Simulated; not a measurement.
# La4Pb2Zn10, LDA: a self-consistent calculation at fixed positions

Program: an electronic-structure code (development build), plane waves with its own PAW datasets. The cell is strained, with displaced atoms. It was generated, and needn't be a real material.

## Input

Lengths are in Å, energies in eV and positions fractional. Keys for the starting density, mixing and convergence are left out.

```yaml
crystal:
  lattice:
    - [4.66129, 0.016809, 0.064538]
    - [2.299579, -8.661461, 0.144818]
    - [-0.129957, 0.122621, -9.065792]
  atoms:
    - { symbol: La, position: [0.743816, 0.42549, 0.748382] }
    - { symbol: La, position: [0.202034, 0.594716, 0.274322] }
    - { symbol: La, position: [0.999655, 0.011985, 0.001556] }
    - { symbol: La, position: [0.962082, 0.011054, 0.498644] }
    - { symbol: Pb, position: [0.469677, 0.089756, 0.743304] }
    - { symbol: Pb, position: [0.563913, 0.862978, 0.237177] }
    - { symbol: Zn, position: [0.17546, 0.614481, 0.906254] }
    - { symbol: Zn, position: [0.808499, 0.375814, 0.390842] }
    - { symbol: Zn, position: [0.803565, 0.386803, 0.121001] }
    - { symbol: Zn, position: [0.220323, 0.613383, 0.59612] }
    - { symbol: Zn, position: [0.410439, 0.30968, 0.997182] }
    - { symbol: Zn, position: [0.681176, 0.691763, 0.484986] }
    - { symbol: Zn, position: [0.656942, 0.696796, 0.009239] }
    - { symbol: Zn, position: [0.359435, 0.311325, 0.51255] }
    - { symbol: Zn, position: [0.61501, 0.798004, 0.743507] }
    - { symbol: Zn, position: [0.339176, 0.212125, 0.266194] }
kpoints:
  mp_grid: { grid: [4, 2, 2], shift: [0.5, 0.5, 0.5] }
magnetization:
  spin_polarized: false
scf:
  occupations: { method: fermi_dirac, width: 0.0856 }
  lower_state_search: "off"
hamiltonian:
  pseudopotentials: { kind: paw }
  xc: lda
basis:
  ecutwfc: 420
```

## Result

- Free energy: -79976.1677 eV per cell, -4998.5105 eV per atom (its zero depends on the PAW datasets)
- Energy extrapolated to zero smearing: -79976.0422 eV per cell
- Valence electrons: 192
- k-points at the start of the run: 8
- Spin: not polarised

Electrons near each atom are the smooth valence density's integral over a sphere (radii in Å: La 1.40, Pb 1.40, Zn 1.40). The spheres may overlap, only waves up to 11 Å⁻¹ are summed, and the values aren't ionic charges.

| Atom | Electrons |
|---|---|
| La 1 | 8.22 |
| La 2 | 8.25 |
| La 3 | 8.12 |
| La 4 | 8.14 |
| Pb 5 | 12.28 |
| Pb 6 | 12.29 |
| Zn 7 | 11.24 |
| Zn 8 | 11.34 |
| Zn 9 | 11.31 |
| Zn 10 | 11.33 |
| Zn 11 | 11.27 |
| Zn 12 | 11.38 |
| Zn 13 | 11.43 |
| Zn 14 | 11.39 |
| Zn 15 | 11.31 |
| Zn 16 | 11.22 |

Long-wave Fourier components of the smooth valence density, as its integral over the cell times exp(-iG·r), in electrons:

| h k l | d, Å | Re | Im |
|---|---|---|---|
| 0 0 1 | 9.061 | -3.12 | -2.90 |
| 0 1 0 | 8.667 | -22.4 | 2.09 |
| 0 1 -1 | 6.348 | 13.7 | -1.90 |
| 0 1 1 | 6.181 | -11.1 | 5.62 |
| 0 0 2 | 4.530 | 9.61 | -0.25 |
| 1 0 0 | 4.509 | -29.2 | 6.56 |
| 1 1 0 | 4.491 | -23.2 | 1.76 |
| 0 2 0 | 4.334 | -20.6 | 0.21 |
| 1 1 -1 | 4.080 | 14.6 | -2.84 |
| 1 0 -1 | 4.070 | -4.82 | 8.10 |
| 0 1 -2 | 4.060 | -19.4 | 1.69 |
| 1 0 1 | 4.004 | 2.52 | -3.49 |
| 0 1 2 | 3.972 | -17.5 | -2.35 |
| 1 1 1 | 3.970 | -10.7 | 0.01 |

This state isn't known to be the ground state.
